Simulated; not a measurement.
# PuPd3, a composed functional: a self-consistent calculation at fixed positions

Program: an electronic-structure code (development build), plane waves with its own PAW datasets. The cell matches entry 1522321 of the Crystallography Open Database, at 1.047 times its volume per atom.

## Input

Lengths are in Å, energies in eV and positions fractional. Keys for the starting density, mixing and convergence are left out.

```yaml
crystal:
  lattice:
    - [4.139354, 0.0, 0.0]
    - [0.0, 4.139354, 0.0]
    - [0.0, 0.0, 4.139354]
  atoms:
    - { symbol: Pu, position: [0.0, 0.0, 0.0] }
    - { symbol: Pd, position: [0.0, 0.5, 0.5] }
    - { symbol: Pd, position: [0.5, 0.0, 0.5] }
    - { symbol: Pd, position: [0.5, 0.5, 0.0] }
kpoints:
  mp_grid: { grid: [4, 4, 4], shift: [0.5, 0.5, 0.5] }
magnetization:
  spin_polarized: false
scf:
  occupations: { method: fermi_dirac }
  lower_state_search: "off"
hamiltonian:
  pseudopotentials: { kind: paw }
  xc: { exchange: { slater: 0.74, rpw86: 0.26 }, correlation: lda }
basis:
  ecutwfc: 420
```

## Result

- Free energy: -35545.5939 eV per cell, -8886.3985 eV per atom (its zero depends on the PAW datasets)
- Energy extrapolated to zero smearing: -35545.2561 eV per cell
- Valence electrons: 70
- k-points at the start of the run: 4
- Spin: not polarised

Electrons near each atom are the smooth valence density's integral over a sphere (radii in Å: Pu 1.40, Pd 1.40). The spheres may overlap, only waves up to 11 Å⁻¹ are summed, and the values aren't ionic charges.

| Atom | Electrons |
|---|---|
| Pu 1 | 13.33 |
| Pd 2 | 17.34 |
| Pd 3 | 17.34 |
| Pd 4 | 17.34 |

Long-wave Fourier components of the smooth valence density, as the integral over the cell of the density times exp(-iG·r), in electrons:

| h k l | d, Å | Re | Im |
|---|---|---|---|
| 0 0 1 | 4.139 | -3.88 | 0.00 |
| 0 1 0 | 4.139 | -3.88 | 0.00 |
| 1 0 0 | 4.139 | -3.88 | 0.00 |
| 0 1 1 | 2.927 | -4.26 | 0.00 |
| 0 1 -1 | 2.927 | -4.26 | 0.00 |
| 1 0 1 | 2.927 | -4.26 | 0.00 |
| 1 0 -1 | 2.927 | -4.26 | 0.00 |
| 1 1 0 | 2.927 | -4.26 | 0.00 |
| 1 -1 0 | 2.927 | -4.26 | 0.00 |
| 1 1 1 | 2.390 | 33.1 | 0.00 |
| 1 1 -1 | 2.390 | 33.1 | 0.00 |
| 1 -1 1 | 2.390 | 33.1 | 0.00 |
| 1 -1 -1 | 2.390 | 33.1 | 0.00 |
| 0 0 2 | 2.070 | 27.0 | 0.00 |

This state isn't known to be the ground state.
